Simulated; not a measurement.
# Sr3As3Na3, PBE with spin-orbit coupling: a self-consistent calculation at fixed positions

Program: an electronic-structure code (development build), plane waves with its own PAW datasets. The cell is strained, with displaced atoms. It was generated, and needn't be a real material.

## Input

Lengths are in Å, energies in eV and positions fractional. Keys for the starting density, mixing and convergence are left out.

```yaml
crystal:
  lattice:
    - [4.05771, 6.826431, -0.089445]
    - [-3.961405, 6.77083, -0.04758]
    - [-0.024518, -0.046331, 4.442986]
  atoms:
    - { symbol: Sr, position: [0.595843, 0.412378, 0.497848] }
    - { symbol: Sr, position: [0.421862, 0.007393, 0.504199] }
    - { symbol: Sr, position: [9.4e-05, 0.602188, 0.477839] }
    - { symbol: As, position: [0.001838, 0.00591, 0.518493] }
    - { symbol: As, position: [0.326021, 0.339713, 0.990732] }
    - { symbol: As, position: [0.655925, 0.658267, 0.970887] }
    - { symbol: Na, position: [0.249132, 0.74965, 0.016298] }
    - { symbol: Na, position: [0.767017, 0.988573, 0.9564] }
    - { symbol: Na, position: [0.008767, 0.262982, 0.030083] }
kpoints:
  mp_grid: { grid: [3, 3, 4], shift: [0.5, 0.5, 0.0] }
magnetization:
  noncollinear: true
  spin_orbit: true
scf:
  occupations: { method: gaussian, width: 0.0372 }
hamiltonian:
  pseudopotentials: { kind: paw_fr }
  xc: pbe
basis:
  ecutwfc: 420
```

## Result

- Free energy: -29670.1037 eV per cell, -3296.6782 eV per atom (its zero depends on the PAW datasets)
- Energy extrapolated to zero smearing: -29670.1037 eV per cell
- Valence electrons: 102
- k-points at the start of the run: 19
- Spin: spinor wavefunctions, with every site's spin moment under 0.01 μB

Electrons near each atom are the smooth valence density's integral over a sphere (radii in Å: Sr 1.40, As 1.40, Na 1.40). The spheres may overlap, only waves up to 11 Å⁻¹ are summed, and the values aren't ionic charges.

| Atom | Electrons |
|---|---|
| Sr 1 | 8.05 |
| Sr 2 | 8.02 |
| Sr 3 | 8.04 |
| As 4 | 14.04 |
| As 5 | 14.07 |
| As 6 | 14.07 |
| Na 7 | 8.37 |
| Na 8 | 8.37 |
| Na 9 | 8.37 |

Long-wave Fourier components of the smooth valence density, as the integral over the cell of the density times exp(-iG·r), in electrons:

| h k l | d, Å | Re | Im |
|---|---|---|---|
| 1 0 0 | 6.949 | 3.13 | -0.70 |
| 0 1 0 | 6.865 | 1.05 | 0.24 |
| 1 1 0 | 6.797 | 3.07 | -0.38 |
| 0 0 1 | 4.442 | 15.0 | 3.49 |
| 1 -1 0 | 4.009 | 22.1 | 3.68 |
| 2 1 0 | 3.969 | 21.0 | 0.89 |
| 1 2 0 | 3.922 | 18.8 | 5.83 |
| 1 0 -1 | 3.776 | -7.43 | 0.26 |
| 1 1 -1 | 3.754 | -10.0 | -0.74 |
| 0 1 -1 | 3.732 | -12.3 | -2.06 |
| 0 1 1 | 3.727 | -15.2 | 3.40 |
| 1 0 1 | 3.710 | -14.8 | -4.03 |
| 1 1 1 | 3.684 | -12.5 | -0.51 |
| 2 0 0 | 3.474 | 3.91 | -1.39 |

This state isn't known to be the ground state.
